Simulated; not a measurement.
# U2P2, r2SCAN: a self-consistent calculation at fixed positions

Program: an electronic-structure code (development build), plane waves with its own PAW datasets. The cell is a known structure type with other elements put in, at an estimated volume. It was generated, and needn't be a real material.

## Input

Lengths are in Å, energies in eV and positions fractional. Keys for the starting density, mixing and convergence are left out.

```yaml
crystal:
  lattice:
    - [5.75309235, 2.87654617, 2.87654617]
    - [2.87654617, 5.75309235, 2.87654617]
    - [2.87654617, 2.87654617, 5.75309235]
  atoms:
    - { symbol: U, position: [0.0, 0.0, 0.0], spin: 3.0 }
    - { symbol: U, position: [0.5, 0.5, 0.5], spin: 3.0 }
    - { symbol: P, position: [0.25, 0.25, 0.25] }
    - { symbol: P, position: [0.75, 0.75, 0.75] }
kpoints:
  mp_grid: { grid: [5, 5, 5], shift: [0.0, 0.0, 0.0] }
magnetization:
  spin_polarized: true
scf:
  occupations: { method: fermi_dirac, width: 0.0184 }
hamiltonian:
  pseudopotentials: { kind: paw }
  xc: r2scan
basis:
  ecutwfc: 500
```

## Result

- Free energy: -29721.7986 eV per cell, -7430.4496 eV per atom (its zero depends on the PAW datasets)
- Energy extrapolated to zero smearing: -29721.7964 eV per cell
- Valence electrons: 38
- k-points at the start of the run: 63 (the crystal's symmetry wasn't imposed)
- Spin: collinear
- Total spin moment of the cell: about 5.4 μB

Electrons near each atom are the smooth valence density's integral over a sphere (radii in Å: U 1.40, P 1.39). The spheres may overlap, only waves up to 11 Å⁻¹ are summed, and the values aren't ionic charges. The spin moments are the program's own, from other spheres that don't overlap.

| Atom | Electrons | Spin moment, μB |
|---|---|---|
| U 1 | 10.86 | 2.32 |
| U 2 | 10.86 | 2.32 |
| P 3 | 4.76 | -0.08 |
| P 4 | 4.76 | -0.08 |

Long-wave Fourier components of the smooth valence density, as the integral over the cell of the density times exp(-iG·r), in electrons:

| h k l | d, Å | Re | Im |
|---|---|---|---|
| 1 1 0 | 3.321 | 8.25 | 0.00 |
| 0 1 1 | 3.321 | 8.25 | 0.00 |
| 1 0 1 | 3.321 | 8.25 | 0.00 |
| 2 2 2 | 3.321 | 8.26 | 0.00 |
| 2 1 1 | 2.877 | 13.6 | 0.00 |
| 1 1 2 | 2.877 | 13.6 | 0.00 |
| 1 2 1 | 2.877 | 13.6 | 0.00 |
| 1 0 -1 | 2.034 | 5.09 | 0.00 |
| 1 -1 0 | 2.034 | 5.09 | 0.00 |
| 0 1 -1 | 2.034 | 5.09 | 0.00 |
| 3 2 3 | 2.034 | 5.09 | 0.00 |
| 3 3 2 | 2.034 | 5.09 | 0.00 |
| 2 3 3 | 2.034 | 5.09 | 0.00 |
| 2 0 0 | 1.735 | 2.46 | 0.00 |

This state isn't known to be the ground state. An open f shell has many self-consistent states, and a run often ends in a higher one.
